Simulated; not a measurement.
# YBaFe2O5, PBE: a self-consistent calculation at fixed positions

Program: an electronic-structure code (development build), plane waves with its own PAW datasets. The cell matches entry 4313215 of the Crystallography Open Database, at 0.984 times its volume per atom.

## Input

Lengths are in Å, energies in eV and positions fractional. Keys for the starting density, mixing and convergence are left out.

```yaml
crystal:
  lattice:
    - [3.910441, 0.0, 0.0]
    - [0.0, 3.89588, 0.0]
    - [0.0, 0.0, 7.527108]
  atoms:
    - { symbol: "Y", position: [0.0, 0.0, 0.5] }
    - { symbol: Ba, position: [0.0, 0.0, 0.0] }
    - { symbol: Fe, position: [0.5, 0.5, 0.26414] }
    - { symbol: Fe, position: [0.5, 0.5, 0.73586] }
    - { symbol: O, position: [0.5, 0.5, 0.0] }
    - { symbol: O, position: [0.5, 0.0, 0.314] }
    - { symbol: O, position: [0.5, 0.0, 0.686] }
    - { symbol: O, position: [0.0, 0.5, 0.3125] }
    - { symbol: O, position: [0.0, 0.5, 0.6875] }
kpoints:
  mp_grid: { grid: [5, 5, 3], shift: [0.0, 0.0, 0.0] }
magnetization:
  spin_polarized: false
scf:
  occupations: { method: fermi_dirac }
  lower_state_search: "off"
hamiltonian:
  pseudopotentials: { kind: paw }
  xc: pbe
basis:
  ecutwfc: 420
```

## Result

- Free energy: -21602.1243 eV per cell, -2400.2360 eV per atom (its zero depends on the PAW datasets)
- Energy extrapolated to zero smearing: -21601.9280 eV per cell
- Valence electrons: 83
- k-points at the start of the run: 18
- Spin: not polarised

Electrons near each atom are the smooth valence density's integral over a sphere (radii in Å: Y 1.40, Ba 1.40, Fe 1.40, O 0.95). The spheres may overlap, only waves up to 11 Å⁻¹ are summed, and the values aren't ionic charges.

| Atom | Electrons |
|---|---|
| Y 1 | 8.91 |
| Ba 2 | 7.39 |
| Fe 3 | 16.15 |
| Fe 4 | 16.15 |
| O 5 | 5.63 |
| O 6 | 5.68 |
| O 7 | 5.68 |
| O 8 | 5.67 |
| O 9 | 5.67 |

Long-wave Fourier components of the smooth valence density, as the integral over the cell of the density times exp(-iG·r), in electrons:

| h k l | d, Å | Re | Im |
|---|---|---|---|
| 0 0 1 | 7.527 | -7.10 | 0.00 |
| 1 0 0 | 3.910 | -18.9 | 0.00 |
| 0 1 0 | 3.896 | -18.9 | 0.00 |
| 0 0 2 | 3.764 | -22.5 | 0.00 |
| 1 0 1 | 3.470 | -4.40 | 0.00 |
| 1 0 -1 | 3.470 | -4.40 | 0.00 |
| 0 1 1 | 3.460 | -4.57 | 0.00 |
| 0 1 -1 | 3.460 | -4.57 | 0.00 |
| 1 1 0 | 2.760 | 16.5 | 0.00 |
| 1 -1 0 | 2.760 | 16.5 | 0.00 |
| 1 0 2 | 2.712 | 24.2 | 0.00 |
| 1 0 -2 | 2.712 | 24.2 | 0.00 |
| 0 1 2 | 2.707 | 24.4 | 0.00 |
| 0 1 -2 | 2.707 | 24.4 | 0.00 |

This state isn't known to be the ground state. Spin polarisation was switched off, and a magnetic state may lie much lower.
